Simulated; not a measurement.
# In4, PBE: a self-consistent calculation at fixed positions

Program: an electronic-structure code (development build), plane waves with its own PAW datasets. The cell is strained, with displaced atoms. It was generated, and needn't be a real material.

## Input

Lengths are in Å, energies in eV and positions fractional. Keys for the starting density, mixing and convergence are left out.

```yaml
crystal:
  lattice:
    - [-1.655615, 1.644677, 2.510906]
    - [4.959469, 1.630995, 2.51505]
    - [1.641934, 4.915199, -2.507521]
  atoms:
    - { symbol: In, position: [0.997816, 0.012795, 0.015608] }
    - { symbol: In, position: [0.511628, 0.528642, 0.001798] }
    - { symbol: In, position: [0.534566, 0.008416, 0.508896] }
    - { symbol: In, position: [0.998926, 0.49528, 0.521998] }
kpoints:
  mp_grid: { grid: [5, 3, 4], shift: [0.5, 0.0, 0.5] }
magnetization:
  spin_polarized: false
scf:
  occupations: { method: fermi_dirac }
  lower_state_search: "off"
hamiltonian:
  pseudopotentials: { kind: paw }
  xc: pbe
basis:
  ecutwfc: 420
```

## Result

- Free energy: -22391.3292 eV per cell, -5597.8323 eV per atom (its zero depends on the PAW datasets)
- Energy extrapolated to zero smearing: -22391.2964 eV per cell
- Valence electrons: 52
- k-points at the start of the run: 30
- Spin: not polarised

Electrons near each atom are the smooth valence density's integral over a sphere (radii in Å: In 1.40). The spheres may overlap, only waves up to 11 Å⁻¹ are summed, and the values aren't ionic charges.

| Atom | Electrons |
|---|---|
| In 1 | 11.36 |
| In 2 | 11.36 |
| In 3 | 11.36 |
| In 4 | 11.36 |

Long-wave Fourier components of the smooth valence density, as its integral over the cell times exp(-iG·r), in electrons:

| h k l | d, Å | Re | Im |
|---|---|---|---|
| 0 1 0 | 5.528 | 0.13 | 0.17 |
| 0 0 1 | 5.490 | 0.07 | 0.90 |
| 0 1 1 | 4.648 | 0.02 | 0.13 |
| 0 1 -1 | 3.419 | 0.00 | 2.93 |
| 1 0 0 | 3.419 | 0.22 | 2.58 |
| 1 0 -1 | 2.986 | -0.05 | -0.99 |
| 1 1 0 | 2.983 | 0.02 | -0.65 |
| 1 -1 0 | 2.837 | 0.03 | 2.77 |
| 0 2 1 | 2.830 | -0.61 | -2.70 |
| 1 0 1 | 2.825 | -0.20 | -0.99 |
| 0 1 2 | 2.815 | -0.01 | 0.06 |
| 0 2 0 | 2.764 | 27.3 | -3.90 |
| 1 -1 -1 | 2.761 | 27.6 | 2.20 |
| 1 1 1 | 2.747 | 27.0 | -5.87 |

This state isn't known to be the ground state.
